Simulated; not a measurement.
# Bi4SO5, PBE0: a self-consistent calculation at fixed positions

Program: an electronic-structure code (development build), plane waves with its own PAW datasets. The cell is a crystal's, with a point defect. It was generated, and needn't be a real material.

## Input

Lengths are in Å, energies in eV and positions fractional. Keys for the starting density, mixing and convergence are left out.

```yaml
crystal:
  lattice:
    - [5.743031, -0.028806, -0.031575]
    - [-0.028806, 5.699677, -0.013402]
    - [-0.031575, -0.013402, 5.728945]
  atoms:
    - { symbol: Bi, position: [0.747722, 0.771903, 0.730951] }
    - { symbol: Bi, position: [0.769016, 0.29195, 0.238759] }
    - { symbol: Bi, position: [0.243393, 0.251997, 0.71894] }
    - { symbol: Bi, position: [0.221039, 0.757706, 0.247893] }
    - { symbol: S, position: [0.029501, 0.471317, 0.504796] }
    - { symbol: O, position: [0.057962, 0.489568, 0.026276] }
    - { symbol: O, position: [0.552941, 0.991588, 0.502614] }
    - { symbol: O, position: [0.988561, 0.993108, 0.506648] }
    - { symbol: O, position: [0.497173, 0.008048, 0.004126] }
    - { symbol: O, position: [0.496537, 0.541509, 0.006842] }
kpoints:
  mp_grid: { grid: [2, 2, 2], shift: [0, 0, 0] }
magnetization:
  spin_polarized: false
scf:
  occupations: { method: fermi_dirac }
hamiltonian:
  pseudopotentials: { kind: paw }
  xc: pbe0
basis:
  ecutwfc: 420
```

## Result

The hybrid ran on the mesh above. Its free energy and density were then corrected to a 3×3×3 mesh, by adding the change that a PBE run showed between the two meshes.

- Free energy: -53315.5743 eV per cell, -5331.5574 eV per atom (its zero depends on the PAW datasets)
- Valence electrons: 96
- k-points at the start of the run: 8
- Spin: not polarised

Electrons near each atom are the smooth valence density's integral over a sphere (radii in Å: Bi 1.40, S 1.32, O 0.95). The spheres may overlap, only waves up to 11 Å⁻¹ are summed, and the values aren't ionic charges.

| Atom | Electrons |
|---|---|
| Bi 1 | 12.65 |
| Bi 2 | 12.64 |
| Bi 3 | 12.81 |
| Bi 4 | 12.65 |
| S 5 | 6.03 |
| O 6 | 5.64 |
| O 7 | 5.59 |
| O 8 | 5.63 |
| O 9 | 5.51 |
| O 10 | 5.53 |

Long-wave Fourier components of the smooth valence density, as its integral over the cell times exp(-iG·r), in electrons:

| h k l | d, Å | Re | Im |
|---|---|---|---|
| 1 0 0 | 5.742 | 2.77 | -0.77 |
| 0 0 1 | 5.729 | -1.87 | -1.14 |
| 0 1 0 | 5.699 | 0.13 | 0.78 |
| 1 0 -1 | 4.078 | -9.62 | 0.86 |
| 1 -1 0 | 4.066 | -8.20 | 5.05 |
| 0 1 -1 | 4.050 | -12.5 | -3.29 |
| 1 0 1 | 4.034 | -10.3 | -4.97 |
| 0 1 1 | 4.031 | -11.8 | 5.58 |
| 1 1 0 | 4.025 | -9.87 | 1.09 |
| 1 -1 -1 | 3.323 | -0.74 | -35.1 |
| 1 1 -1 | 3.311 | 4.34 | 31.0 |
| 1 -1 1 | 3.309 | -9.71 | 33.9 |
| 1 1 1 | 3.276 | -1.21 | -34.2 |
| 2 0 0 | 2.871 | -6.96 | -7.34 |

This state isn't known to be the ground state.
